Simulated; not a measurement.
# Cl5Ti2, PBE: a self-consistent calculation at fixed positions

Program: an electronic-structure code (development build), plane waves with its own PAW datasets. The cell is a crystal's, with a point defect. It was generated, and needn't be a real material.

## Input

Lengths are in Å, energies in eV and positions fractional. Keys for the starting density, mixing and convergence are left out.

```yaml
crystal:
  lattice:
    - [6.385238, -0.066647, 0.001413]
    - [-3.250337, 5.150611, -0.068747]
    - [0.001311, -0.072928, 5.70197]
  atoms:
    - { symbol: Cl, position: [0.303633, 0.005916, 0.250235] }
    - { symbol: Cl, position: [0.305532, 0.305472, 0.748726] }
    - { symbol: Cl, position: [0.691093, 0.990787, 0.731689] }
    - { symbol: Cl, position: [0.684796, 0.686799, 0.237586] }
    - { symbol: Cl, position: [0.999039, 0.688983, 0.738799] }
    - { symbol: Ti, position: [0.025079, 0.015725, 0.007495] }
    - { symbol: Ti, position: [0.973886, 0.990597, 0.50137] }
kpoints:
  mp_grid: { grid: [4, 4, 3], shift: [0.0, 0.0, 0.0] }
magnetization:
  spin_polarized: false
scf:
  occupations: { method: fermi_dirac, width: 0.0615 }
  lower_state_search: "off"
hamiltonian:
  pseudopotentials: { kind: paw }
  xc: pbe
basis:
  ecutwfc: 420
```

## Result

- Free energy: -10406.0347 eV per cell, -1486.5764 eV per atom (its zero depends on the PAW datasets)
- Energy extrapolated to zero smearing: -10405.9747 eV per cell
- Valence electrons: 59
- k-points at the start of the run: 26
- Spin: not polarised

Electrons near each atom are the smooth valence density's integral over a sphere (radii in Å: Cl 1.28, Ti 1.40). The spheres may overlap, only waves up to 11 Å⁻¹ are summed, and the values aren't ionic charges.

| Atom | Electrons |
|---|---|
| Cl 1 | 6.27 |
| Cl 2 | 6.31 |
| Cl 3 | 6.28 |
| Cl 4 | 6.29 |
| Cl 5 | 6.26 |
| Ti 6 | 11.09 |
| Ti 7 | 11.19 |

Long-wave Fourier components of the smooth valence density, as its integral over the cell times exp(-iG·r), in electrons:

| h k l | d, Å | Re | Im |
|---|---|---|---|
| 0 0 1 | 5.700 | -0.70 | 5.41 |
| 1 -1 0 | 5.470 | 25.7 | -4.91 |
| 1 0 0 | 5.364 | 17.0 | -0.10 |
| 0 1 0 | 5.115 | 24.4 | 4.88 |
| 1 -1 1 | 3.974 | -3.98 | -3.76 |
| 1 0 -1 | 3.933 | -0.09 | -7.40 |
| 1 -1 -1 | 3.920 | 5.17 | 0.46 |
| 1 0 1 | 3.880 | -0.46 | 1.57 |
| 0 1 -1 | 3.857 | -4.43 | 0.58 |
| 0 1 1 | 3.759 | 3.22 | -3.14 |
| 2 -1 0 | 3.192 | 4.69 | -3.46 |
| 1 -2 0 | 3.035 | 8.13 | 3.07 |
| 1 1 0 | 2.981 | 5.14 | 2.66 |
| 0 0 2 | 2.850 | -2.51 | -2.53 |

This state isn't known to be the ground state.
